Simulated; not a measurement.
# DyPd5BSi2Lu, a composed functional: a self-consistent calculation at fixed positions

Program: an electronic-structure code (development build), plane waves with its own PAW datasets. The cell is a stack of two films. It was generated, and needn't be a real material.

## Input

Lengths are in Å, energies in eV and positions fractional. Keys for the starting density, mixing and convergence are left out.

```yaml
crystal:
  lattice:
    - [4.020931, 0.007856, -0.043153]
    - [-0.007856, -4.055485, -0.037001]
    - [-0.104311, 0.08944, 9.690025]
  atoms:
    - { symbol: Dy, position: [0.321099, 0.853651, 0.090214] }
    - { symbol: Pd, position: [0.289418, 0.401994, 0.323121] }
    - { symbol: Pd, position: [0.766252, 0.383004, 0.120529] }
    - { symbol: Pd, position: [0.783798, 0.832023, 0.308504] }
    - { symbol: B, position: [0.828433, 0.397046, 0.298916] }
    - { symbol: Pd, position: [0.215567, 0.906402, 0.530927] }
    - { symbol: Pd, position: [0.713832, 0.411086, 0.540176] }
    - { symbol: Si, position: [0.710999, 0.906695, 0.897225] }
    - { symbol: Si, position: [0.74051, 0.910449, 0.657875] }
    - { symbol: Lu, position: [0.22753, 0.352022, 0.798151] }
kpoints:
  mp_grid: { grid: [5, 5, 2], shift: [0.5, 0.5, 0.0] }
magnetization:
  spin_polarized: false
scf:
  occupations: { method: fermi_dirac, width: 0.0996 }
  lower_state_search: "off"
hamiltonian:
  pseudopotentials: { kind: paw }
  xc:
    exchange: { pbe: { weight: 1.0, kappa: 0.857, mu: 0.2593 } }
    correlation: lyp
basis:
  ecutwfc: 420
```

## Result

- Free energy: -61867.4202 eV per cell, -6186.7420 eV per atom (its zero depends on the PAW datasets)
- Energy extrapolated to zero smearing: -61867.1279 eV per cell
- Valence electrons: 146
- k-points at the start of the run: 26
- Spin: not polarised

Electrons near each atom are the smooth valence density's integral over a sphere (radii in Å: Dy 1.40, Pd 1.40, B 1.15, Si 1.40, Lu 1.40). The spheres may overlap, only waves up to 11 Å⁻¹ are summed, and the values aren't ionic charges.

| Atom | Electrons |
|---|---|
| Dy 1 | 18.22 |
| Pd 2 | 17.81 |
| Pd 3 | 17.92 |
| Pd 4 | 17.91 |
| B 5 | 4.49 |
| Pd 6 | 17.53 |
| Pd 7 | 17.61 |
| Si 8 | 3.66 |
| Si 9 | 4.05 |
| Lu 10 | 22.84 |

Long-wave Fourier components of the smooth valence density, as its integral over the cell times exp(-iG·r), in electrons:

| h k l | d, Å | Re | Im |
|---|---|---|---|
| 0 0 1 | 9.687 | -11.7 | -20.5 |
| 0 0 2 | 4.844 | -4.89 | -7.36 |
| 0 1 0 | 4.055 | -15.9 | -7.70 |
| 1 0 0 | 4.020 | -2.66 | -13.5 |
| 0 1 -1 | 3.765 | -16.3 | 0.26 |
| 1 0 -1 | 3.742 | -22.7 | -9.60 |
| 0 1 1 | 3.716 | 16.8 | -4.05 |
| 1 0 1 | 3.685 | 15.4 | -1.76 |
| 0 0 3 | 3.229 | -17.8 | -7.82 |
| 0 1 -2 | 3.138 | 6.62 | 20.8 |
| 1 0 -2 | 3.127 | -18.1 | 1.32 |
| 0 1 2 | 3.081 | 21.8 | 5.76 |
| 1 0 2 | 3.061 | 7.79 | 11.5 |
| 1 -1 0 | 2.861 | 2.58 | -7.49 |

This state isn't known to be the ground state.
